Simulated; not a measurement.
# F6NiTi, r2SCAN +U: a self-consistent calculation at fixed positions

Program: an electronic-structure code (development build), plane waves with its own PAW datasets. The cell is a known structure type with other elements put in, at an estimated volume. It was generated, and needn't be a real material.

## Input

Lengths are in Å, energies in eV and positions fractional. Keys for the starting density, mixing and convergence are left out.

```yaml
crystal:
  lattice:
    - [5.172695, 0.0, 0.0]
    - [-2.586347, 4.479689, 0.0]
    - [-2.586347, 1.49323, 4.56471]
  atoms:
    - { symbol: F, position: [0.385, 0.96, 0.21] }
    - { symbol: F, position: [0.04, 0.215, 0.21] }
    - { symbol: F, position: [0.785, 0.615, 0.21] }
    - { symbol: F, position: [0.615, 0.04, 0.79] }
    - { symbol: F, position: [0.96, 0.785, 0.79] }
    - { symbol: F, position: [0.215, 0.385, 0.79] }
    - { symbol: Ni, position: [0.0, 0.0, 0.0], spin: 2.0 }
    - { symbol: Ti, position: [0.5, 0.5, 0.5], spin: -1.0 }
kpoints:
  mp_grid: { grid: [4, 4, 4], shift: [0.0, 0.0, 0.5] }
magnetization:
  spin_polarized: true
scf:
  occupations: { method: fermi_dirac }
hamiltonian:
  pseudopotentials: { kind: paw }
  xc: r2scan
  hubbard:
    projectors: atomic
    sites:
      - { species: Ni, l: d, u: 4.33, j: 0.69 }
      - { species: Ti, l: d, u: 2.84, j: 0.95 }
    double_counting: amf
total_charge: -2
basis:
  ecutwfc: 500
```

## Result

- Free energy: -13203.2481 eV per cell, -1650.4060 eV per atom (its zero depends on the PAW datasets)
- Energy extrapolated to zero smearing: -13203.2481 eV per cell
- Valence electrons: 74
- k-points at the start of the run: 32 (the crystal's symmetry wasn't imposed)
- Spin: collinear
- Total spin moment of the cell: about 0.0 μB

Electrons near each atom are the smooth valence density's integral over a sphere (radii in Å: F 0.96, Ni 1.38, Ti 1.40). The spheres may overlap, only waves up to 11 Å⁻¹ are summed, and the values aren't ionic charges. The spin moments are the program's own, from other spheres that don't overlap.

| Atom | Electrons | Spin moment, μB |
|---|---|---|
| F 1 | 6.82 | 0.02 |
| F 2 | 6.82 | 0.02 |
| F 3 | 6.82 | 0.02 |
| F 4 | 6.82 | 0.02 |
| F 5 | 6.82 | 0.02 |
| F 6 | 6.82 | 0.02 |
| Ni 7 | 19.41 | 1.69 |
| Ti 8 | 10.56 | -1.51 |

Long-wave Fourier components of the smooth valence density, as its integral over the cell times exp(-iG·r), in electrons:

| h k l | d, Å | Re | Im |
|---|---|---|---|
| 0 0 1 | 4.565 | 15.8 | 0.00 |
| 0 1 0 | 4.258 | 11.8 | 0.00 |
| 1 0 0 | 4.258 | 11.8 | 0.00 |
| 1 -1 -1 | 4.258 | 11.8 | 0.00 |
| 0 1 1 | 3.749 | 23.5 | 0.00 |
| 1 0 -1 | 3.749 | 23.5 | 0.00 |
| 1 -1 0 | 3.749 | 23.5 | 0.00 |
| 0 1 -1 | 2.720 | 21.5 | 0.00 |
| 1 0 1 | 2.720 | 21.5 | 0.00 |
| 1 -1 -2 | 2.720 | 21.5 | 0.00 |
| 1 1 0 | 2.586 | 4.80 | 0.00 |
| 1 -2 -1 | 2.586 | 4.80 | 0.00 |
| 2 -1 -1 | 2.586 | 4.80 | 0.00 |
| 0 1 2 | 2.337 | 1.85 | 0.00 |

This state isn't known to be the ground state.
